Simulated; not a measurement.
# RbHgW3, a composed functional: a self-consistent calculation at fixed positions

Program: an electronic-structure code (development build), plane waves with its own PAW datasets. The cell is a known structure type with other elements put in, at an estimated volume. It was generated, and needn't be a real material.

## Input

Lengths are in Å, energies in eV and positions fractional. Keys for the starting density, mixing and convergence are left out.

```yaml
crystal:
  lattice:
    - [4.728911, 0.0, 0.0]
    - [0.0, 4.728911, 0.0]
    - [0.0, 0.0, 4.728911]
  atoms:
    - { symbol: Rb, position: [0.0, 0.0, 0.0] }
    - { symbol: Hg, position: [0.5, 0.5, 0.5] }
    - { symbol: W, position: [0.0, 0.5, 0.5] }
    - { symbol: W, position: [0.5, 0.0, 0.5] }
    - { symbol: W, position: [0.5, 0.5, 0.0] }
kpoints:
  mp_grid: { grid: [4, 4, 4], shift: [0.5, 0.5, 0.5] }
magnetization:
  spin_polarized: false
scf:
  occupations: { method: gaussian, width: 0.0247 }
  lower_state_search: "off"
hamiltonian:
  pseudopotentials: { kind: paw }
  xc: { exchange: rpw86, correlation: lyp }
basis:
  ecutwfc: 420
```

## Result

- Free energy: -48500.3421 eV per cell, -9700.0684 eV per atom (its zero depends on the PAW datasets)
- Energy extrapolated to zero smearing: -48500.3410 eV per cell
- Valence electrons: 71
- k-points at the start of the run: 4
- Spin: not polarised

Electrons near each atom are the smooth valence density's integral over a sphere (radii in Å: Rb 1.40, Hg 1.40, W 1.40). The spheres may overlap, only waves up to 11 Å⁻¹ are summed, and the values aren't ionic charges.

| Atom | Electrons |
|---|---|
| Rb 1 | 7.66 |
| Hg 2 | 20.11 |
| W 3 | 12.55 |
| W 4 | 12.55 |
| W 5 | 12.55 |

Long-wave Fourier components of the smooth valence density, as its integral over the cell times exp(-iG·r), in electrons:

| h k l | d, Å | Re | Im |
|---|---|---|---|
| 0 0 1 | 4.729 | -20.4 | 0.00 |
| 0 1 0 | 4.729 | -20.4 | 0.00 |
| 1 0 0 | 4.729 | -20.4 | 0.00 |
| 0 1 1 | 3.344 | 10.1 | 0.00 |
| 0 1 -1 | 3.344 | 10.1 | 0.00 |
| 1 0 1 | 3.344 | 10.1 | 0.00 |
| 1 0 -1 | 3.344 | 10.1 | 0.00 |
| 1 1 0 | 3.344 | 10.1 | 0.00 |
| 1 -1 0 | 3.344 | 10.1 | 0.00 |
| 1 1 1 | 2.730 | 11.8 | 0.00 |
| 1 1 -1 | 2.730 | 11.8 | 0.00 |
| 1 -1 1 | 2.730 | 11.8 | 0.00 |
| 1 -1 -1 | 2.730 | 11.8 | 0.00 |
| 0 0 2 | 2.365 | 28.4 | 0.00 |

This state isn't known to be the ground state.
